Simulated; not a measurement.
# SbYb3Cl3, r2SCAN: a self-consistent calculation at fixed positions

Program: an electronic-structure code (development build), plane waves with its own PAW datasets. The cell is a known structure type with other elements put in, then strained and with its atoms displaced. It was generated, and needn't be a real material.

## Input

Lengths are in Å, energies in eV and positions fractional. Keys for the starting density, mixing and convergence are left out.

```yaml
crystal:
  lattice:
    - [5.918565, 0.061371, -0.001097]
    - [0.061371, 5.734837, -0.007306]
    - [-0.001097, -0.007306, 5.907957]
  atoms:
    - { symbol: Sb, position: [0.004797, 0.008624, 0.986802] }
    - { symbol: Yb, position: [0.496661, 0.000426, 0.018919] }
    - { symbol: Yb, position: [0.97897, 0.495784, 0.002571] }
    - { symbol: Yb, position: [0.99108, 0.993173, 0.507305] }
    - { symbol: Cl, position: [0.006368, 0.504837, 0.498375] }
    - { symbol: Cl, position: [0.509273, 0.002157, 0.488018] }
    - { symbol: Cl, position: [0.5132, 0.495595, 0.020641] }
kpoints:
  mp_grid: { grid: [3, 3, 3], shift: [0.0, 0.0, 0.5] }
magnetization:
  spin_polarized: false
scf:
  occupations: { method: cold, width: 0.0387 }
  lower_state_search: standard
hamiltonian:
  pseudopotentials: { kind: paw }
  xc: r2scan
basis:
  ecutwfc: 500
```

## Result

- Free energy: -51181.2954 eV per cell, -7311.6136 eV per atom (its zero depends on the PAW datasets)
- Energy extrapolated to zero smearing: -51181.2954 eV per cell
- Valence electrons: 108
- k-points at the start of the run: 14
- Spin: not polarised

Electrons near each atom are the smooth valence density's integral over a sphere (radii in Å: Sb 1.40, Yb 1.40, Cl 1.28). The spheres may overlap, only waves up to 11 Å⁻¹ are summed, and the values aren't ionic charges.

| Atom | Electrons |
|---|---|
| Sb 1 | 13.53 |
| Yb 2 | 22.07 |
| Yb 3 | 22.10 |
| Yb 4 | 22.07 |
| Cl 5 | 6.25 |
| Cl 6 | 6.25 |
| Cl 7 | 6.26 |

Long-wave Fourier components of the smooth valence density, as its integral over the cell times exp(-iG·r), in electrons:

| h k l | d, Å | Re | Im |
|---|---|---|---|
| 1 0 0 | 5.918 | 28.2 | 3.76 |
| 0 0 1 | 5.908 | 28.1 | -2.08 |
| 0 1 0 | 5.734 | 28.1 | -0.48 |
| 1 0 -1 | 4.182 | -12.8 | -3.73 |
| 1 0 1 | 4.180 | -12.6 | 5.82 |
| 1 1 0 | 4.162 | -12.6 | -2.01 |
| 0 1 -1 | 4.120 | -12.7 | -2.37 |
| 0 1 1 | 4.109 | -12.8 | -2.06 |
| 1 -1 0 | 4.075 | -12.5 | -2.22 |
| 1 1 -1 | 3.406 | -30.3 | -10.4 |
| 1 1 1 | 3.399 | -30.5 | -2.69 |
| 1 -1 1 | 3.357 | -30.7 | 0.89 |
| 1 -1 -1 | 3.352 | -30.3 | -6.77 |
| 2 0 0 | 2.959 | 67.7 | 5.02 |

This state isn't known to be the ground state.
